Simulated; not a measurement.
# F6NiPt, r2SCAN: a self-consistent calculation at fixed positions

Program: an electronic-structure code (development build), plane waves with its own PAW datasets. The cell is a known structure type with other elements put in, at an estimated volume. It was generated, and needn't be a real material.

## Input

Lengths are in Å, energies in eV and positions fractional. Keys for the starting density, mixing and convergence are left out.

```yaml
crystal:
  lattice:
    - [4.85293802, 0.0, 0.0]
    - [-2.42646901, 4.20276878, 0.0]
    - [-2.42646901, 1.40092293, 4.62188702]
  atoms:
    - { symbol: F, position: [0.248, 0.085, 0.787] }
    - { symbol: F, position: [0.915, 0.376, 0.787] }
    - { symbol: F, position: [0.624, 0.752, 0.787] }
    - { symbol: F, position: [0.752, 0.915, 0.213] }
    - { symbol: F, position: [0.085, 0.624, 0.213] }
    - { symbol: F, position: [0.376, 0.248, 0.213] }
    - { symbol: Ni, position: [0.5, 0.5, 0.5] }
    - { symbol: Pt, position: [0.0, 0.0, 0.0] }
kpoints:
  mp_grid: { grid: [5, 5, 4], shift: [0.0, 0.0, 0.0] }
magnetization:
  spin_polarized: true
scf:
  occupations: { method: fermi_dirac }
hamiltonian:
  pseudopotentials: { kind: paw }
  xc: r2scan
basis:
  ecutwfc: 500
```

## Result

- Free energy: -23235.7592 eV per cell, -2904.4699 eV per atom (its zero depends on the PAW datasets)
- Energy extrapolated to zero smearing: -23235.7592 eV per cell
- Valence electrons: 78
- k-points at the start of the run: 51
- Spin: collinear
- Total spin moment of the cell: about 2.0 μB

Electrons near each atom are the smooth valence density's integral over a sphere (radii in Å: F 0.96, Ni 1.38, Pt 1.40). The spheres may overlap, only waves up to 11 Å⁻¹ are summed, and the values aren't ionic charges. The spin moments are the program's own, from other spheres that don't overlap.

| Atom | Electrons | Spin moment, μB |
|---|---|---|
| F 1 | 6.85 | 0.03 |
| F 2 | 6.85 | 0.03 |
| F 3 | 6.85 | 0.03 |
| F 4 | 6.85 | 0.03 |
| F 5 | 6.85 | 0.03 |
| F 6 | 6.85 | 0.03 |
| Ni 7 | 17.05 | 1.73 |
| Pt 8 | 19.11 | 0.03 |

Long-wave Fourier components of the smooth valence density, as its integral over the cell times exp(-iG·r), in electrons:

| h k l | d, Å | Re | Im |
|---|---|---|---|
| 0 0 1 | 4.622 | 7.27 | 0.00 |
| 1 0 0 | 4.022 | 0.09 | 0.00 |
| 0 1 0 | 4.022 | 0.09 | 0.00 |
| 1 -1 -1 | 4.022 | 0.09 | 0.00 |
| 0 1 1 | 3.594 | 29.3 | 0.00 |
| 1 0 -1 | 3.594 | 29.3 | 0.00 |
| 1 -1 0 | 3.594 | 29.3 | 0.00 |
| 0 1 -1 | 2.674 | 20.4 | 0.00 |
| 1 0 1 | 2.674 | 20.4 | 0.00 |
| 1 -1 -2 | 2.674 | 20.4 | 0.00 |
| 1 1 0 | 2.426 | 6.62 | 0.00 |
| 1 -2 -1 | 2.426 | 6.62 | 0.00 |
| 2 -1 -1 | 2.426 | 6.62 | 0.00 |
| 1 0 -2 | 2.315 | -4.15 | 0.00 |

This state isn't known to be the ground state.
